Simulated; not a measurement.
# ErRh, r2SCAN: a self-consistent calculation at fixed positions

Program: an electronic-structure code (development build), plane waves with its own PAW datasets. The cell is a known structure type with other elements put in, then strained and with its atoms displaced. It was generated, and needn't be a real material.

## Input

Lengths are in Å, energies in eV and positions fractional. Keys for the starting density, mixing and convergence are left out.

```yaml
crystal:
  lattice:
    - [3.071149, -0.045652, -0.003462]
    - [-0.045652, 3.331665, -0.096599]
    - [-0.003462, -0.096599, 3.370337]
  atoms:
    - { symbol: Er, position: [0.048969, 0.98247, 0.997858] }
    - { symbol: Rh, position: [0.502834, 0.510131, 0.513428] }
kpoints:
  mp_grid: { grid: [6, 5, 5], shift: [0.5, 0.0, 0.0] }
magnetization:
  spin_polarized: false
scf:
  occupations: { method: fermi_dirac }
hamiltonian:
  pseudopotentials: { kind: paw }
  xc: r2scan
basis:
  ecutwfc: 500
```

## Result

- Free energy: -18513.0694 eV per cell, -9256.5347 eV per atom (its zero depends on the PAW datasets)
- Energy extrapolated to zero smearing: -18512.8819 eV per cell
- Valence electrons: 39
- k-points at the start of the run: 75
- Spin: not polarised

Electrons near each atom are the smooth valence density's integral over a sphere (radii in Å: Er 1.40, Rh 1.40). The spheres may overlap, only waves up to 11 Å⁻¹ are summed, and the values aren't ionic charges.

| Atom | Electrons |
|---|---|
| Er 1 | 20.32 |
| Rh 2 | 16.48 |

Long-wave Fourier components of the smooth valence density, as the integral over the cell of the density times exp(-iG·r), in electrons:

| h k l | d, Å | Re | Im |
|---|---|---|---|
| 0 0 1 | 3.366 | 3.84 | 1.21 |
| 0 1 0 | 3.326 | 3.73 | 2.46 |
| 1 0 0 | 3.070 | 3.08 | -4.29 |
| 0 1 -1 | 2.437 | 21.1 | 1.38 |
| 0 1 1 | 2.301 | 19.7 | 0.24 |
| 1 -1 0 | 2.289 | 18.8 | -4.38 |
| 1 0 -1 | 2.272 | 19.0 | -3.13 |
| 1 0 1 | 2.265 | 19.0 | -4.18 |
| 1 1 0 | 2.225 | 19.0 | -2.88 |
| 1 -1 1 | 1.926 | 2.76 | -3.61 |
| 1 1 -1 | 1.892 | 3.30 | -2.02 |
| 1 -1 -1 | 1.861 | 2.68 | -4.67 |
| 1 1 1 | 1.822 | 3.37 | -0.74 |
| 0 0 2 | 1.683 | 12.9 | -0.60 |

This state isn't known to be the ground state. Spin polarisation was switched off, and a magnetic state may lie much lower.
